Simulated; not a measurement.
# Si2DyIr2, PBE: a self-consistent calculation at fixed positions

Program: an electronic-structure code (development build), plane waves with its own PAW datasets. The cell is disordered. It was generated, and needn't be a real material.

## Input

Lengths are in Å, energies in eV and positions fractional. Keys for the starting density, mixing and convergence are left out.

```yaml
crystal:
  lattice:
    - [4.558266, 0.134445, 0.131175]
    - [-0.425194, 4.397916, 0.722319]
    - [0.323285, 1.433808, 4.878754]
  atoms:
    - { symbol: Si, position: [0.420967, 0.924945, 0.826249] }
    - { symbol: Si, position: [0.490653, 0.238651, 0.071774] }
    - { symbol: Dy, position: [0.041477, 0.294865, 0.446336] }
    - { symbol: Ir, position: [0.954704, 0.600786, 0.842615] }
    - { symbol: Ir, position: [0.562427, 0.703085, 0.470591] }
kpoints:
  mp_grid: { grid: [4, 5, 4], shift: [0.5, 0.5, 0.5] }
magnetization:
  spin_polarized: false
scf:
  occupations: { method: fermi_dirac }
  lower_state_search: "off"
hamiltonian:
  pseudopotentials: { kind: paw }
  xc: pbe
basis:
  ecutwfc: 420
```

## Result

- Free energy: -35744.7762 eV per cell, -7148.9552 eV per atom (its zero depends on the PAW datasets)
- Energy extrapolated to zero smearing: -35744.3830 eV per cell
- Valence electrons: 62
- k-points at the start of the run: 40
- Spin: not polarised

Electrons near each atom are the smooth valence density's integral over a sphere (radii in Å: Si 1.40, Dy 1.40, Ir 1.40). The spheres may overlap, only waves up to 11 Å⁻¹ are summed, and the values aren't ionic charges.

| Atom | Electrons |
|---|---|
| Si 1 | 3.54 |
| Si 2 | 3.59 |
| Dy 3 | 18.06 |
| Ir 4 | 16.04 |
| Ir 5 | 15.96 |

Long-wave Fourier components of the smooth valence density, as its integral over the cell times exp(-iG·r), in electrons:

| h k l | d, Å | Re | Im |
|---|---|---|---|
| 0 0 1 | 4.568 | -17.7 | 4.44 |
| 1 0 0 | 4.510 | 11.6 | 3.49 |
| 0 1 0 | 4.026 | -16.0 | 3.82 |
| 0 1 1 | 4.002 | -7.45 | -0.28 |
| 1 0 1 | 3.458 | -0.81 | 6.54 |
| 1 -1 0 | 3.191 | -1.26 | 11.7 |
| 1 0 -1 | 3.007 | 3.75 | -4.68 |
| 1 1 1 | 3.004 | -5.40 | 16.5 |
| 1 -1 -1 | 2.983 | -21.4 | -17.7 |
| 1 1 0 | 2.845 | -16.7 | -16.4 |
| 0 1 -1 | 2.525 | 8.48 | 8.18 |
| 0 1 2 | 2.508 | -3.42 | -11.7 |
| 1 -1 1 | 2.358 | 2.24 | -23.9 |
| 0 0 2 | 2.284 | 11.7 | 15.2 |

This state isn't known to be the ground state.
